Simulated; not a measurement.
# Tl8B2La2, PBE: a self-consistent calculation at fixed positions

Program: an electronic-structure code (development build), plane waves with its own PAW datasets. The cell is a known structure type with other elements put in, at an estimated volume. It was generated, and needn't be a real material.

## Input

Lengths are in Å, energies in eV and positions fractional. Keys for the starting density, mixing and convergence are left out.

```yaml
crystal:
  lattice:
    - [6.196514, 0.0, 0.0]
    - [-3.098257, 5.366342, 0.0]
    - [0.0, 0.0, 8.582264]
  atoms:
    - { symbol: Tl, position: [0.3333, 0.6667, 0.0] }
    - { symbol: Tl, position: [0.6666, 0.3333, 0.0] }
    - { symbol: B, position: [0.3333, 0.6667, 0.5] }
    - { symbol: B, position: [0.6666, 0.3333, 0.5] }
    - { symbol: Tl, position: [0.5, 0.0, 0.287] }
    - { symbol: Tl, position: [0.5, 0.5, 0.287] }
    - { symbol: Tl, position: [0.0, 0.5, 0.287] }
    - { symbol: Tl, position: [0.0, 0.5, 0.713] }
    - { symbol: Tl, position: [0.5, 0.5, 0.713] }
    - { symbol: Tl, position: [0.5, 0.0, 0.713] }
    - { symbol: La, position: [0.0, 0.0, 0.5] }
    - { symbol: La, position: [0.0, 0.0, 0.0] }
kpoints:
  mp_grid: { grid: [4, 4, 2], shift: [0.0, 0.0, 0.0] }
magnetization:
  spin_polarized: false
scf:
  occupations: { method: fermi_dirac }
  lower_state_search: "off"
hamiltonian:
  pseudopotentials: { kind: paw }
  xc: pbe
basis:
  ecutwfc: 420
```

## Result

- Free energy: -104359.2446 eV per cell, -8696.6037 eV per atom (its zero depends on the PAW datasets)
- Energy extrapolated to zero smearing: -104359.1304 eV per cell
- Valence electrons: 132
- k-points at the start of the run: 14
- Spin: not polarised

Electrons near each atom are the smooth valence density's integral over a sphere (radii in Å: Tl 1.40, B 1.15, La 1.40). The spheres may overlap, only waves up to 11 Å⁻¹ are summed, and the values aren't ionic charges.

| Atom | Electrons |
|---|---|
| Tl 1 | 11.41 |
| Tl 2 | 11.41 |
| B 3 | 2.45 |
| B 4 | 2.45 |
| Tl 5 | 11.44 |
| Tl 6 | 11.44 |
| Tl 7 | 11.44 |
| Tl 8 | 11.44 |
| Tl 9 | 11.44 |
| Tl 10 | 11.44 |
| La 11 | 8.14 |
| La 12 | 8.13 |

Long-wave Fourier components of the smooth valence density, as its integral over the cell times exp(-iG·r), in electrons:

| h k l | d, Å | Re | Im |
|---|---|---|---|
| 0 0 1 | 8.582 | 1.83 | 0.00 |
| 0 1 0 | 5.366 | -18.5 | 0.00 |
| 1 0 0 | 5.366 | -18.5 | 0.00 |
| 1 -1 0 | 5.366 | -18.5 | 0.00 |
| 0 1 1 | 4.550 | -3.08 | 0.00 |
| 0 1 -1 | 4.550 | -3.08 | 0.00 |
| 1 0 1 | 4.550 | -3.09 | 0.00 |
| 1 0 -1 | 4.550 | -3.09 | 0.00 |
| 1 -1 1 | 4.550 | -3.09 | 0.00 |
| 1 -1 -1 | 4.550 | -3.09 | 0.00 |
| 0 0 2 | 4.291 | -14.6 | 0.00 |
| 0 1 2 | 3.351 | 13.8 | 0.00 |
| 0 1 -2 | 3.351 | 13.8 | 0.00 |
| 1 0 2 | 3.351 | 13.8 | 0.00 |

This state isn't known to be the ground state.
